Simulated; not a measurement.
# Os4Se8, a composed functional: a self-consistent calculation at fixed positions

Program: an electronic-structure code (development build), plane waves with its own PAW datasets. The cell is a known structure type with other elements put in, at an estimated volume. It was generated, and needn't be a real material.

## Input

Lengths are in Å, energies in eV and positions fractional. Keys for the starting density, mixing and convergence are left out.

```yaml
crystal:
  lattice:
    - [6.009372, 0.0, 0.0]
    - [0.0, 6.009372, 0.0]
    - [0.0, 0.0, 6.009372]
  atoms:
    - { symbol: Os, position: [0.0, 0.0, 0.0] }
    - { symbol: Os, position: [0.5, 0.0, 0.5] }
    - { symbol: Os, position: [0.5, 0.5, 0.0] }
    - { symbol: Os, position: [0.0, 0.5, 0.5] }
    - { symbol: Se, position: [0.375, 0.375, 0.375] }
    - { symbol: Se, position: [0.125, 0.625, 0.875] }
    - { symbol: Se, position: [0.875, 0.125, 0.625] }
    - { symbol: Se, position: [0.625, 0.875, 0.125] }
    - { symbol: Se, position: [0.625, 0.625, 0.625] }
    - { symbol: Se, position: [0.875, 0.375, 0.125] }
    - { symbol: Se, position: [0.125, 0.875, 0.375] }
    - { symbol: Se, position: [0.375, 0.125, 0.875] }
kpoints:
  mp_grid: { grid: [3, 3, 3], shift: [0.0, 0.0, 0.0] }
magnetization:
  spin_polarized: false
scf:
  occupations: { method: fermi_dirac, width: 0.0332 }
  lower_state_search: "off"
hamiltonian:
  pseudopotentials: { kind: paw }
  xc: { exchange: r2scan, correlation: pbe }
basis:
  ecutwfc: 500
```

## Result

- Free energy: -89407.0838 eV per cell, -7450.5903 eV per atom (its zero depends on the PAW datasets)
- Energy extrapolated to zero smearing: -89407.0802 eV per cell
- Valence electrons: 192
- k-points at the start of the run: 4
- Spin: not polarised

Electrons near each atom are the smooth valence density's integral over a sphere (radii in Å: Os 1.40, Se 1.40). The spheres may overlap, only waves up to 11 Å⁻¹ are summed, and the values aren't ionic charges.

| Atom | Electrons |
|---|---|
| Os 1 | 15.05 |
| Os 2 | 15.05 |
| Os 3 | 15.05 |
| Os 4 | 15.05 |
| Se 5 | 15.32 |
| Se 6 | 15.32 |
| Se 7 | 15.32 |
| Se 8 | 15.32 |
| Se 9 | 15.32 |
| Se 10 | 15.32 |
| Se 11 | 15.32 |
| Se 12 | 15.32 |

Long-wave Fourier components of the smooth valence density, as the integral over the cell of the density times exp(-iG·r), in electrons:

| h k l | d, Å | Re | Im |
|---|---|---|---|
| 1 1 1 | 3.470 | 8.30 | 0.00 |
| 1 1 -1 | 3.470 | 8.30 | 0.00 |
| 1 -1 1 | 3.470 | 8.30 | 0.00 |
| 1 -1 -1 | 3.470 | 8.30 | 0.00 |
| 0 0 2 | 3.005 | 36.6 | 0.00 |
| 0 2 0 | 3.005 | 36.6 | 0.00 |
| 2 0 0 | 3.005 | 36.6 | 0.00 |
| 0 2 1 | 2.688 | 56.7 | 0.00 |
| 0 2 -1 | 2.688 | -56.7 | 0.00 |
| 1 0 2 | 2.688 | 56.7 | 0.00 |
| 1 0 -2 | 2.688 | -56.7 | 0.00 |
| 2 1 0 | 2.688 | 56.7 | 0.00 |
| 2 -1 0 | 2.688 | -56.7 | 0.00 |
| 1 1 2 | 2.453 | -37.5 | 0.00 |

This state isn't known to be the ground state.
